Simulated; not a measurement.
# O8Cu2Sn4, r2SCAN: a self-consistent calculation at fixed positions

Program: an electronic-structure code (development build), plane waves with its own PAW datasets. The cell is a known structure type with other elements put in, at an estimated volume. It was generated, and needn't be a real material.

## Input

Lengths are in Å, energies in eV and positions fractional. Keys for the starting density, mixing and convergence are left out.

```yaml
crystal:
  lattice:
    - [0.0, 4.47942258, 4.47942258]
    - [4.47942258, 0.0, 4.47942258]
    - [4.47942258, 4.47942258, 0.0]
  atoms:
    - { symbol: O, position: [0.375, 0.375, 0.375] }
    - { symbol: O, position: [0.375, 0.875, 0.875] }
    - { symbol: O, position: [0.375, 0.375, 0.875] }
    - { symbol: O, position: [0.875, 0.375, 0.875] }
    - { symbol: O, position: [0.875, 0.375, 0.375] }
    - { symbol: O, position: [0.875, 0.875, 0.875] }
    - { symbol: O, position: [0.375, 0.875, 0.375] }
    - { symbol: O, position: [0.875, 0.875, 0.375] }
    - { symbol: Cu, position: [0.0, 0.0, 0.0] }
    - { symbol: Cu, position: [0.25, 0.25, 0.25] }
    - { symbol: Sn, position: [0.625, 0.625, 0.625] }
    - { symbol: Sn, position: [0.125, 0.625, 0.625] }
    - { symbol: Sn, position: [0.625, 0.625, 0.125] }
    - { symbol: Sn, position: [0.625, 0.125, 0.625] }
kpoints:
  mp_grid: { grid: [4, 4, 4], shift: [0.0, 0.0, 0.0] }
magnetization:
  spin_polarized: false
scf:
  occupations: { method: fermi_dirac }
  lower_state_search: "off"
hamiltonian:
  pseudopotentials: { kind: paw }
  xc: r2scan
basis:
  ecutwfc: 500
```

## Result

- Free energy: -41959.6578 eV per cell, -2997.1184 eV per atom (its zero depends on the PAW datasets)
- Energy extrapolated to zero smearing: -41959.5813 eV per cell
- Valence electrons: 142
- k-points at the start of the run: 8
- Spin: not polarised

Electrons near each atom are the smooth valence density's integral over a sphere (radii in Å: O 0.95, Cu 1.40, Sn 1.40). The spheres may overlap, only waves up to 11 Å⁻¹ are summed, and the values aren't ionic charges.

| Atom | Electrons |
|---|---|
| O 1 | 5.68 |
| O 2 | 5.68 |
| O 3 | 5.68 |
| O 4 | 5.68 |
| O 5 | 5.68 |
| O 6 | 5.68 |
| O 7 | 5.68 |
| O 8 | 5.68 |
| Cu 9 | 19.07 |
| Cu 10 | 19.07 |
| Sn 11 | 12.26 |
| Sn 12 | 12.26 |
| Sn 13 | 12.26 |
| Sn 14 | 12.26 |

Long-wave Fourier components of the smooth valence density, as its integral over the cell times exp(-iG·r), in electrons:

| h k l | d, Å | Re | Im |
|---|---|---|---|
| 0 0 1 | 5.172 | 1.42 | -1.42 |
| 0 1 0 | 5.172 | 1.42 | -1.42 |
| 1 0 0 | 5.172 | 1.42 | -1.42 |
| 1 1 1 | 5.172 | 1.42 | 1.42 |
| 0 1 -1 | 3.167 | 29.9 | 0.00 |
| 1 0 -1 | 3.167 | 29.9 | 0.00 |
| 1 1 2 | 3.167 | 29.9 | 0.00 |
| 1 2 1 | 3.167 | 29.9 | 0.00 |
| 1 -1 0 | 3.167 | 29.9 | 0.00 |
| 2 1 1 | 3.167 | 29.9 | 0.00 |
| 1 1 -1 | 2.701 | 24.3 | -24.3 |
| 1 2 0 | 2.701 | 24.3 | 24.3 |
| 2 1 0 | 2.701 | 24.3 | 24.3 |
| 2 2 1 | 2.701 | 24.3 | -24.3 |

This state isn't known to be the ground state.
